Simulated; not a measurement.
# Hf2F4K2Au2, a composed functional: a self-consistent calculation at fixed positions

Program: an electronic-structure code (development build), plane waves with its own PAW datasets. The cell is a stack of two films. It was generated, and needn't be a real material.

## Input

Lengths are in Å, energies in eV and positions fractional. Keys for the starting density, mixing and convergence are left out.

```yaml
crystal:
  lattice:
    - [3.658467, 0.099331, 0.029086]
    - [0.159781, 5.654608, 0.102139]
    - [0.084252, 0.183927, 9.882251]
  atoms:
    - { symbol: Hf, position: [0.723093, 0.259085, 0.062949] }
    - { symbol: Hf, position: [0.131349, 0.735368, 0.167317] }
    - { symbol: F, position: [0.817516, 0.844042, 0.525947] }
    - { symbol: F, position: [0.79684, 0.866928, 0.865561] }
    - { symbol: F, position: [0.775976, 0.363239, 0.497949] }
    - { symbol: F, position: [0.679132, 0.39231, 0.896912] }
    - { symbol: K, position: [0.343507, 0.125465, 0.337425] }
    - { symbol: K, position: [0.336132, 0.141962, 0.695227] }
    - { symbol: Au, position: [0.802456, 0.616299, 0.381194] }
    - { symbol: Au, position: [0.838109, 0.633734, 0.710438] }
kpoints:
  mp_grid: { grid: [5, 3, 2], shift: [0.0, 0.0, 0.0] }
magnetization:
  spin_polarized: false
scf:
  occupations: { method: fermi_dirac }
  lower_state_search: "off"
hamiltonian:
  pseudopotentials: { kind: paw }
  xc: { exchange: r2scan, correlation: pbe }
basis:
  ecutwfc: 500
```

## Result

- Free energy: -64104.9405 eV per cell, -6410.4940 eV per atom (its zero depends on the PAW datasets)
- Energy extrapolated to zero smearing: -64104.8603 eV per cell
- Valence electrons: 136
- k-points at the start of the run: 16
- Spin: not polarised

Electrons near each atom are the smooth valence density's integral over a sphere (radii in Å: Hf 1.40, F 0.96, K 1.40, Au 1.40). The spheres may overlap, only waves up to 11 Å⁻¹ are summed, and the values aren't ionic charges.

| Atom | Electrons |
|---|---|
| Hf 1 | 24.18 |
| Hf 2 | 23.76 |
| F 3 | 6.81 |
| F 4 | 6.72 |
| F 5 | 6.87 |
| F 6 | 6.88 |
| K 7 | 7.95 |
| K 8 | 7.83 |
| Au 9 | 18.53 |
| Au 10 | 17.84 |

Long-wave Fourier components of the smooth valence density, as its integral over the cell times exp(-iG·r), in electrons:

| h k l | d, Å | Re | Im |
|---|---|---|---|
| 0 0 1 | 9.877 | 6.76 | -14.9 |
| 0 1 0 | 5.645 | -18.1 | 13.6 |
| 0 1 1 | 4.979 | 9.61 | -15.1 |
| 0 0 2 | 4.938 | -3.57 | -14.0 |
| 0 1 -1 | 4.827 | -0.45 | -16.6 |
| 0 1 2 | 3.785 | 0.47 | -31.9 |
| 1 0 0 | 3.654 | 17.8 | 41.7 |
| 0 1 -2 | 3.652 | 0.22 | -24.2 |
| 1 0 1 | 3.444 | -17.7 | -6.67 |
| 1 0 -1 | 3.410 | 11.7 | 5.39 |
| 0 0 3 | 3.292 | -2.51 | -28.2 |
| 1 1 0 | 3.147 | -0.90 | 8.28 |
| 1 1 1 | 3.028 | 44.5 | -6.54 |
| 1 -1 0 | 2.993 | -15.3 | -50.8 |

This state isn't known to be the ground state.
